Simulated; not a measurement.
# B24Si4, r2SCAN: a self-consistent calculation at fixed positions

Program: an electronic-structure code (development build), plane waves with its own PAW datasets. The cell is disordered. It was generated, and needn't be a real material.

## Input

Lengths are in Å, energies in eV and positions fractional. Keys for the starting density, mixing and convergence are left out.

```yaml
crystal:
  lattice:
    - [7.561318, 0.974708, -0.884912]
    - [0.149186, 6.120393, 0.435175]
    - [0.458532, -0.861527, 6.371003]
  atoms:
    - { symbol: B, position: [0.732985, 0.377841, 0.971938] }
    - { symbol: B, position: [0.180968, 0.237565, 0.469753] }
    - { symbol: B, position: [0.762766, 0.965855, 0.309088] }
    - { symbol: B, position: [0.531695, 0.889671, 0.840696] }
    - { symbol: B, position: [0.180091, 0.529666, 0.230239] }
    - { symbol: B, position: [0.812452, 0.56864, 0.349679] }
    - { symbol: B, position: [0.025517, 0.889903, 0.448058] }
    - { symbol: B, position: [0.401933, 0.404526, 0.435772] }
    - { symbol: B, position: [0.262448, 0.838938, 0.124461] }
    - { symbol: B, position: [0.724826, 0.724256, 0.057833] }
    - { symbol: B, position: [0.439353, 0.042853, 0.490901] }
    - { symbol: B, position: [0.556915, 0.621446, 0.608457] }
    - { symbol: B, position: [0.026041, 0.071449, 0.157738] }
    - { symbol: B, position: [0.257789, 0.197663, 0.07065] }
    - { symbol: B, position: [0.414658, 0.227057, 0.810802] }
    - { symbol: B, position: [0.065896, 0.360565, 0.848349] }
    - { symbol: B, position: [0.036553, 0.767774, 0.91885] }
    - { symbol: B, position: [0.499947, 0.991998, 0.165354] }
    - { symbol: B, position: [0.499698, 0.340341, 0.128567] }
    - { symbol: B, position: [0.301509, 0.757015, 0.45009] }
    - { symbol: B, position: [0.904878, 0.098121, 0.849253] }
    - { symbol: B, position: [0.533966, 0.660485, 0.274431] }
    - { symbol: B, position: [0.074705, 0.571934, 0.592366] }
    - { symbol: B, position: [0.904201, 0.232762, 0.426147] }
    - { symbol: Si, position: [0.664573, 0.242849, 0.62917] }
    - { symbol: Si, position: [0.195042, 0.998959, 0.744639] }
    - { symbol: Si, position: [0.80601, 0.800227, 0.656616] }
    - { symbol: Si, position: [0.321847, 0.606171, 0.825114] }
kpoints:
  mp_grid: { grid: [3, 3, 3], shift: [0.0, 0.0, 0.5] }
magnetization:
  spin_polarized: false
scf:
  occupations: { method: fermi_dirac }
  lower_state_search: "off"
hamiltonian:
  pseudopotentials: { kind: paw }
  xc: r2scan
basis:
  ecutwfc: 500
```

## Result

- Free energy: -6264.0289 eV per cell, -223.7153 eV per atom (its zero depends on the PAW datasets)
- Energy extrapolated to zero smearing: -6263.8920 eV per cell
- Valence electrons: 88
- k-points at the start of the run: 14
- Spin: not polarised

Electrons near each atom are the smooth valence density's integral over a sphere (radii in Å: B 1.15, Si 1.40). The spheres may overlap, only waves up to 11 Å⁻¹ are summed, and the values aren't ionic charges.

| Atom | Electrons |
|---|---|
| B 1 | 2.26 |
| B 2 | 2.42 |
| B 3 | 2.37 |
| B 4 | 2.44 |
| B 5 | 2.25 |
| B 6 | 2.30 |
| B 7 | 2.48 |
| B 8 | 2.51 |
| B 9 | 2.48 |
| B 10 | 2.37 |
| B 11 | 2.42 |
| B 12 | 2.54 |
| B 13 | 2.39 |
| B 14 | 2.51 |
| B 15 | 2.53 |
| B 16 | 2.31 |
| B 17 | 2.41 |
| B 18 | 2.50 |
| B 19 | 2.43 |
| B 20 | 2.55 |
| B 21 | 2.54 |
| B 22 | 2.45 |
| B 23 | 2.42 |
| B 24 | 2.45 |
| Si 25 | 3.34 |
| Si 26 | 3.52 |
| Si 27 | 3.35 |
| Si 28 | 3.35 |

Long-wave Fourier components of the smooth valence density, as its integral over the cell times exp(-iG·r), in electrons:

| h k l | d, Å | Re | Im |
|---|---|---|---|
| 1 0 0 | 7.586 | -2.12 | -4.84 |
| 0 0 1 | 6.424 | -2.57 | 0.14 |
| 0 1 0 | 6.066 | 3.10 | 1.28 |
| 1 1 0 | 5.096 | 0.95 | -0.26 |
| 1 0 -1 | 5.035 | -0.73 | -2.21 |
| 1 0 1 | 4.780 | -0.29 | 1.17 |
| 0 1 -1 | 4.533 | 0.44 | -1.29 |
| 1 -1 0 | 4.446 | 3.24 | 0.30 |
| 0 1 1 | 4.298 | 2.66 | -0.75 |
| 1 1 -1 | 4.159 | 0.57 | -1.24 |
| 1 1 1 | 3.845 | -1.98 | -1.19 |
| 2 0 0 | 3.793 | 1.16 | -0.21 |
| 1 -1 1 | 3.670 | 1.02 | -3.15 |
| 1 -1 -1 | 3.642 | -0.63 | 0.09 |

This state isn't known to be the ground state.
